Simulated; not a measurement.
# Pr4O8, r2SCAN: a self-consistent calculation at fixed positions

Program: an electronic-structure code (development build), plane waves with its own PAW datasets. The cell is strained, with displaced atoms. It was generated, and needn't be a real material.

## Input

Lengths are in Å, energies in eV and positions fractional. Keys for the starting density, mixing and convergence are left out.

```yaml
crystal:
  lattice:
    - [-2.741012, 5.460004, 2.694308]
    - [2.75314, -2.727956, 5.396653]
    - [2.715986, 2.712151, 0.010675]
  atoms:
    - { symbol: Pr, position: [0.00615, 0.997345, 0.992825], spin: 2.0 }
    - { symbol: Pr, position: [0.001817, 0.503761, 0.504796], spin: 2.0 }
    - { symbol: Pr, position: [0.504668, 0.745676, 0.746207], spin: 2.0 }
    - { symbol: Pr, position: [0.495987, 0.242125, 0.245482], spin: 2.0 }
    - { symbol: O, position: [0.131539, 0.18706, 0.434644] }
    - { symbol: O, position: [0.130518, 0.69374, 0.938341] }
    - { symbol: O, position: [0.629723, 0.934143, 0.169925] }
    - { symbol: O, position: [0.613884, 0.43468, 0.673645] }
    - { symbol: O, position: [0.383953, 0.567427, 0.308213] }
    - { symbol: O, position: [0.378205, 0.071713, 0.80748] }
    - { symbol: O, position: [0.872184, 0.306828, 0.067067] }
    - { symbol: O, position: [0.875371, 0.813247, 0.561706] }
kpoints:
  mp_grid: { grid: [3, 3, 5], shift: [0.0, 0.0, 0.0] }
magnetization:
  spin_polarized: true
scf:
  occupations: { method: gaussian, width: 0.0113 }
hamiltonian:
  pseudopotentials: { kind: paw }
  xc: r2scan
basis:
  ecutwfc: 500
```

## Result

- Free energy: -32363.0035 eV per cell, -2696.9170 eV per atom (its zero depends on the PAW datasets)
- Energy extrapolated to zero smearing: -32363.0035 eV per cell
- Valence electrons: 100
- k-points at the start of the run: 23
- Spin: collinear
- Total spin moment of the cell: about 4.0 μB

Electrons near each atom are the smooth valence density's integral over a sphere (radii in Å: Pr 1.40, O 0.95). The spheres may overlap, only waves up to 11 Å⁻¹ are summed, and the values aren't ionic charges. The spin moments are the program's own, from other spheres that don't overlap.

| Atom | Electrons | Spin moment, μB |
|---|---|---|
| Pr 1 | 10.47 | 1.17 |
| Pr 2 | 10.40 | 1.25 |
| Pr 3 | 10.48 | 1.15 |
| Pr 4 | 10.50 | 1.13 |
| O 5 | 5.71 | -0.13 |
| O 6 | 5.71 | -0.10 |
| O 7 | 5.70 | -0.14 |
| O 8 | 5.70 | -0.14 |
| O 9 | 5.70 | -0.12 |
| O 10 | 5.72 | -0.13 |
| O 11 | 5.68 | -0.14 |
| O 12 | 5.71 | -0.12 |

Long-wave Fourier components of the smooth valence density, as the integral over the cell of the density times exp(-iG·r), in electrons:

| h k l | d, Å | Re | Im |
|---|---|---|---|
| 0 1 0 | 6.526 | 0.59 | 0.31 |
| 1 0 0 | 6.280 | -0.85 | -0.56 |
| 1 -1 0 | 5.020 | 1.28 | -0.68 |
| 1 1 0 | 4.152 | 0.07 | 0.57 |
| 1 0 1 | 3.673 | 0.15 | 0.17 |
| 0 0 1 | 3.668 | 0.11 | 0.33 |
| 0 1 1 | 3.283 | 0.98 | 0.05 |
| 1 -1 1 | 3.271 | -0.43 | 1.10 |
| 0 2 0 | 3.263 | -1.32 | -1.31 |
| 1 -2 0 | 3.147 | 24.1 | -1.13 |
| 2 0 0 | 3.140 | 23.8 | -0.59 |
| 1 1 1 | 3.135 | 22.3 | 0.39 |
| 0 1 -1 | 3.119 | 23.9 | 0.01 |
| 2 -1 0 | 3.063 | -1.93 | -0.59 |

This state isn't known to be the ground state. An open f shell has many self-consistent states, and a run often ends in a higher one.
